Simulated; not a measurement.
# Ho2Co4, a composed functional: a self-consistent calculation at fixed positions

Program: an electronic-structure code (development build), plane waves with its own PAW datasets. The cell is a known structure type with other elements put in, at an estimated volume. It was generated, and needn't be a real material.

## Input

Lengths are in Å, energies in eV and positions fractional. Keys for the starting density, mixing and convergence are left out.

```yaml
crystal:
  lattice:
    - [0.0, 3.594179, 3.594179]
    - [3.594179, 0.0, 3.594179]
    - [3.594179, 3.594179, 0.0]
  atoms:
    - { symbol: Ho, position: [0.0, 0.0, 0.0] }
    - { symbol: Ho, position: [0.25, 0.25, 0.25] }
    - { symbol: Co, position: [0.625, 0.625, 0.625] }
    - { symbol: Co, position: [0.125, 0.625, 0.625] }
    - { symbol: Co, position: [0.625, 0.625, 0.125] }
    - { symbol: Co, position: [0.625, 0.125, 0.625] }
kpoints:
  mp_grid: { grid: [4, 4, 4], shift: [0.0, 0.0, 0.0] }
magnetization:
  spin_polarized: false
scf:
  occupations: { method: fermi_dirac, width: 0.0626 }
  lower_state_search: "off"
hamiltonian:
  pseudopotentials: { kind: paw }
  xc:
    exchange: { pbe: { weight: 1.0, kappa: 0.561, mu: 0.1019 } }
    correlation: pbesol
basis:
  ecutwfc: 420
```

## Result

- Free energy: -42681.0734 eV per cell, -7113.5122 eV per atom (its zero depends on the PAW datasets)
- Energy extrapolated to zero smearing: -42680.6897 eV per cell
- Valence electrons: 110
- k-points at the start of the run: 8
- Spin: not polarised

Electrons near each atom are the smooth valence density's integral over a sphere (radii in Å: Ho 1.40, Co 1.39). The spheres may overlap, only waves up to 11 Å⁻¹ are summed, and the values aren't ionic charges.

| Atom | Electrons |
|---|---|
| Ho 1 | 19.11 |
| Ho 2 | 19.11 |
| Co 3 | 16.73 |
| Co 4 | 16.73 |
| Co 5 | 16.73 |
| Co 6 | 16.73 |

Long-wave Fourier components of the smooth valence density, as its integral over the cell times exp(-iG·r), in electrons:

| h k l | d, Å | Re | Im |
|---|---|---|---|
| 0 0 1 | 4.150 | -4.07 | 4.07 |
| 0 1 0 | 4.150 | -4.07 | 4.07 |
| 1 0 0 | 4.150 | -4.07 | 4.07 |
| 1 1 1 | 4.150 | -4.07 | -4.07 |
| 0 1 -1 | 2.542 | 23.8 | 0.00 |
| 1 0 -1 | 2.542 | 23.8 | 0.00 |
| 1 1 2 | 2.542 | 23.8 | 0.00 |
| 1 2 1 | 2.542 | 23.8 | 0.00 |
| 1 -1 0 | 2.542 | 23.8 | 0.00 |
| 2 1 1 | 2.542 | 23.8 | 0.00 |
| 0 1 2 | 2.167 | 24.7 | 24.7 |
| 0 2 1 | 2.167 | 24.7 | 24.7 |
| 1 0 2 | 2.167 | 24.7 | 24.7 |
| 1 1 -1 | 2.167 | 24.7 | -24.7 |

This state isn't known to be the ground state.
